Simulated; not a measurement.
# Ru2O2Ge, PBE: a self-consistent calculation at fixed positions

Program: an electronic-structure code (development build), plane waves with its own PAW datasets. The cell is a known structure type with other elements put in, at an estimated volume. It was generated, and needn't be a real material.

## Input

Lengths are in Å, energies in eV and positions fractional. Keys for the starting density, mixing and convergence are left out.

```yaml
crystal:
  lattice:
    - [0.0, 3.328061, 0.0]
    - [3.328061, 0.0, 0.0]
    - [1.66403, 1.66403, -5.274913]
  atoms:
    - { symbol: Ru, position: [0.34094, 0.34094, 0.31812] }
    - { symbol: Ru, position: [0.65906, 0.65906, 0.68188] }
    - { symbol: O, position: [0.25, 0.75, 0.5] }
    - { symbol: O, position: [0.75, 0.25, 0.5] }
    - { symbol: Ge, position: [0.0, 0.0, 0.0] }
kpoints:
  mp_grid: { grid: [6, 6, 4], shift: [0.5, 0.5, 0.5] }
magnetization:
  spin_polarized: false
scf:
  occupations: { method: fermi_dirac, width: 0.0135 }
  lower_state_search: "off"
hamiltonian:
  pseudopotentials: { kind: paw }
  xc: pbe
basis:
  ecutwfc: 420
```

## Result

- Free energy: -17180.2226 eV per cell, -3436.0445 eV per atom (its zero depends on the PAW datasets)
- Energy extrapolated to zero smearing: -17180.2214 eV per cell
- Valence electrons: 58
- k-points at the start of the run: 42
- Spin: not polarised

Electrons near each atom are the smooth valence density's integral over a sphere (radii in Å: Ru 1.40, O 0.95, Ge 1.40). The spheres may overlap, only waves up to 11 Å⁻¹ are summed, and the values aren't ionic charges.

| Atom | Electrons |
|---|---|
| Ru 1 | 15.92 |
| Ru 2 | 15.92 |
| O 3 | 5.94 |
| O 4 | 5.94 |
| Ge 5 | 12.86 |

Long-wave Fourier components of the smooth valence density, as its integral over the cell times exp(-iG·r), in electrons:

| h k l | d, Å | Re | Im |
|---|---|---|---|
| 0 0 1 | 5.275 | -9.61 | 0.00 |
| 0 1 0 | 3.174 | -0.97 | 0.00 |
| 1 0 0 | 3.174 | -0.97 | 0.00 |
| 0 1 1 | 3.174 | -0.97 | 0.00 |
| 1 0 1 | 3.174 | -0.97 | 0.00 |
| 0 0 2 | 2.638 | 5.87 | 0.00 |
| 0 1 2 | 2.417 | 23.5 | 0.00 |
| 0 1 -1 | 2.417 | 23.5 | 0.00 |
| 1 0 2 | 2.417 | 23.5 | 0.00 |
| 1 0 -1 | 2.417 | 23.5 | 0.00 |
| 1 -1 0 | 2.353 | 15.9 | 0.00 |
| 1 1 1 | 2.353 | 15.9 | 0.00 |
| 1 1 0 | 2.149 | 8.80 | 0.00 |
| 1 1 2 | 2.149 | 8.80 | 0.00 |

This state isn't known to be the ground state.
